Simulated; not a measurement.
# Zn2Mg2Al2B4Li4, r2SCAN: a self-consistent calculation at fixed positions

Program: an electronic-structure code (development build), plane waves with its own PAW datasets. The cell is a stack of two films. It was generated, and needn't be a real material.

## Input

Lengths are in Å, energies in eV and positions fractional. Keys for the starting density, mixing and convergence are left out.

```yaml
crystal:
  lattice:
    - [4.449492, -0.003372, 0.012086]
    - [0.003466, -4.479594, 0.011398]
    - [0.028096, -0.025781, 10.321104]
  atoms:
    - { symbol: Zn, position: [0.529464, 0.973376, 0.231858] }
    - { symbol: Zn, position: [0.025164, 0.613403, 0.22594] }
    - { symbol: Mg, position: [0.524575, 0.470111, 0.075329] }
    - { symbol: Mg, position: [0.025163, 0.116629, 0.076101] }
    - { symbol: Al, position: [0.367455, 0.546549, 0.703873] }
    - { symbol: Al, position: [0.870764, 0.049177, 0.412439] }
    - { symbol: B, position: [0.368779, 0.797657, 0.591337] }
    - { symbol: B, position: [0.625562, 0.04549, 0.526738] }
    - { symbol: B, position: [0.361155, 0.318254, 0.592828] }
    - { symbol: B, position: [0.105702, 0.052011, 0.521135] }
    - { symbol: Li, position: [0.861585, 0.546961, 0.896119] }
    - { symbol: Li, position: [0.367522, 0.051119, 0.896097] }
    - { symbol: Li, position: [0.868758, 0.049973, 0.703485] }
    - { symbol: Li, position: [0.358941, 0.546301, 0.415968] }
kpoints:
  mp_grid: { grid: [4, 4, 2], shift: [0.0, 0.5, 0.5] }
magnetization:
  spin_polarized: false
scf:
  occupations: { method: methfessel_paxton, width: 0.0659 }
  lower_state_search: "off"
hamiltonian:
  pseudopotentials: { kind: paw }
  xc: r2scan
basis:
  ecutwfc: 500
```

## Result

- Free energy: -13015.8174 eV per cell, -929.7012 eV per atom (its zero depends on the PAW datasets)
- Energy extrapolated to zero smearing: -13015.8168 eV per cell
- Valence electrons: 74
- k-points at the start of the run: 16
- Spin: not polarised

Electrons near each atom are the smooth valence density's integral over a sphere (radii in Å: Zn 1.40, Mg 1.40, Al 1.40, B 1.15, Li 1.40). The spheres may overlap, only waves up to 11 Å⁻¹ are summed, and the values aren't ionic charges.

| Atom | Electrons |
|---|---|
| Zn 1 | 11.28 |
| Zn 2 | 11.26 |
| Mg 3 | 9.04 |
| Mg 4 | 9.06 |
| Al 5 | 3.44 |
| Al 6 | 3.54 |
| B 7 | 3.29 |
| B 8 | 3.28 |
| B 9 | 3.26 |
| B 10 | 3.30 |
| Li 11 | 2.67 |
| Li 12 | 2.65 |
| Li 13 | 2.84 |
| Li 14 | 2.97 |

Long-wave Fourier components of the smooth valence density, as its integral over the cell times exp(-iG·r), in electrons:

| h k l | d, Å | Re | Im |
|---|---|---|---|
| 0 0 1 | 10.321 | 7.95 | -21.9 |
| 0 0 2 | 5.160 | -3.87 | -19.4 |
| 0 1 0 | 4.479 | 4.20 | -0.26 |
| 1 0 0 | 4.449 | -2.58 | -2.94 |
| 0 1 1 | 4.117 | 0.45 | -3.79 |
| 0 1 -1 | 4.102 | -10.3 | -4.32 |
| 1 0 1 | 4.094 | 3.49 | 2.13 |
| 1 0 -1 | 4.078 | 1.81 | 3.64 |
| 0 0 3 | 3.440 | -6.62 | 5.85 |
| 0 1 2 | 3.391 | -5.46 | -12.0 |
| 1 0 2 | 3.379 | -2.58 | -1.86 |
| 0 1 -2 | 3.374 | 2.02 | -10.5 |
| 1 0 -2 | 3.361 | -0.51 | -2.50 |
| 1 1 0 | 3.159 | -1.00 | 2.35 |

This state isn't known to be the ground state.
